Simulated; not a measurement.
# Cs2Gd2Zn2Se6, PBE: a self-consistent calculation at fixed positions

Program: an electronic-structure code (development build), plane waves with its own PAW datasets. The cell is disordered. It was generated, and needn't be a real material.

## Input

Lengths are in Å, energies in eV and positions fractional. Keys for the starting density, mixing and convergence are left out.

```yaml
crystal:
  lattice:
    - [7.689804, -1.182987, 0.848694]
    - [0.09182, 7.288543, 0.88028]
    - [0.052898, -0.162928, 6.72917]
  atoms:
    - { symbol: Cs, position: [0.455459, 0.814089, 0.129991] }
    - { symbol: Cs, position: [0.103919, 0.194011, 0.051213] }
    - { symbol: Gd, position: [0.987835, 0.688432, 0.944829] }
    - { symbol: Gd, position: [0.13614, 0.462821, 0.517619] }
    - { symbol: Zn, position: [0.879876, 0.092137, 0.649514] }
    - { symbol: Zn, position: [0.978672, 0.830434, 0.423783] }
    - { symbol: Se, position: [0.564372, 0.039738, 0.531513] }
    - { symbol: Se, position: [0.71511, 0.334715, 0.844868] }
    - { symbol: Se, position: [0.535929, 0.273343, 0.213002] }
    - { symbol: Se, position: [0.688476, 0.743789, 0.685604] }
    - { symbol: Se, position: [0.220349, 0.988041, 0.626714] }
    - { symbol: Se, position: [0.738753, 0.561686, 0.348435] }
kpoints:
  mp_grid: { grid: [3, 3, 3], shift: [0.0, 0.5, 0.5] }
magnetization:
  spin_polarized: false
scf:
  occupations: { method: fermi_dirac }
  lower_state_search: "off"
hamiltonian:
  pseudopotentials: { kind: paw }
  xc: pbe
basis:
  ecutwfc: 420
```

## Result

- Free energy: -69447.4248 eV per cell, -5787.2854 eV per atom (its zero depends on the PAW datasets)
- Energy extrapolated to zero smearing: -69446.4415 eV per cell
- Valence electrons: 174
- k-points at the start of the run: 14
- Spin: not polarised

Electrons near each atom are the smooth valence density's integral over a sphere (radii in Å: Cs 1.40, Gd 1.40, Zn 1.40, Se 1.40). The spheres may overlap, only waves up to 11 Å⁻¹ are summed, and the values aren't ionic charges.

| Atom | Electrons |
|---|---|
| Cs 1 | 6.70 |
| Cs 2 | 6.69 |
| Gd 3 | 15.80 |
| Gd 4 | 15.80 |
| Zn 5 | 11.13 |
| Zn 6 | 11.17 |
| Se 7 | 14.91 |
| Se 8 | 14.83 |
| Se 9 | 14.85 |
| Se 10 | 14.92 |
| Se 11 | 14.92 |
| Se 12 | 14.85 |

Long-wave Fourier components of the smooth valence density, as its integral over the cell times exp(-iG·r), in electrons:

| h k l | d, Å | Re | Im |
|---|---|---|---|
| 1 0 0 | 7.696 | 9.26 | 29.8 |
| 0 1 0 | 7.238 | 3.63 | 5.00 |
| 0 0 1 | 6.640 | -33.0 | 16.4 |
| 1 -1 0 | 5.678 | -5.67 | -34.7 |
| 1 0 1 | 5.396 | -7.26 | 17.6 |
| 0 1 1 | 5.193 | -22.0 | 11.5 |
| 1 1 0 | 4.943 | -12.5 | 6.04 |
| 1 0 -1 | 4.725 | 5.82 | -14.0 |
| 0 1 -1 | 4.640 | -11.8 | -23.1 |
| 1 -1 1 | 4.337 | -19.3 | -16.7 |
| 1 1 1 | 4.316 | 27.5 | -0.35 |
| 1 -1 -1 | 4.294 | 10.2 | -9.05 |
| 2 0 0 | 3.848 | 1.13 | -35.3 |
| 1 1 -1 | 3.688 | 5.82 | -4.14 |

This state isn't known to be the ground state.
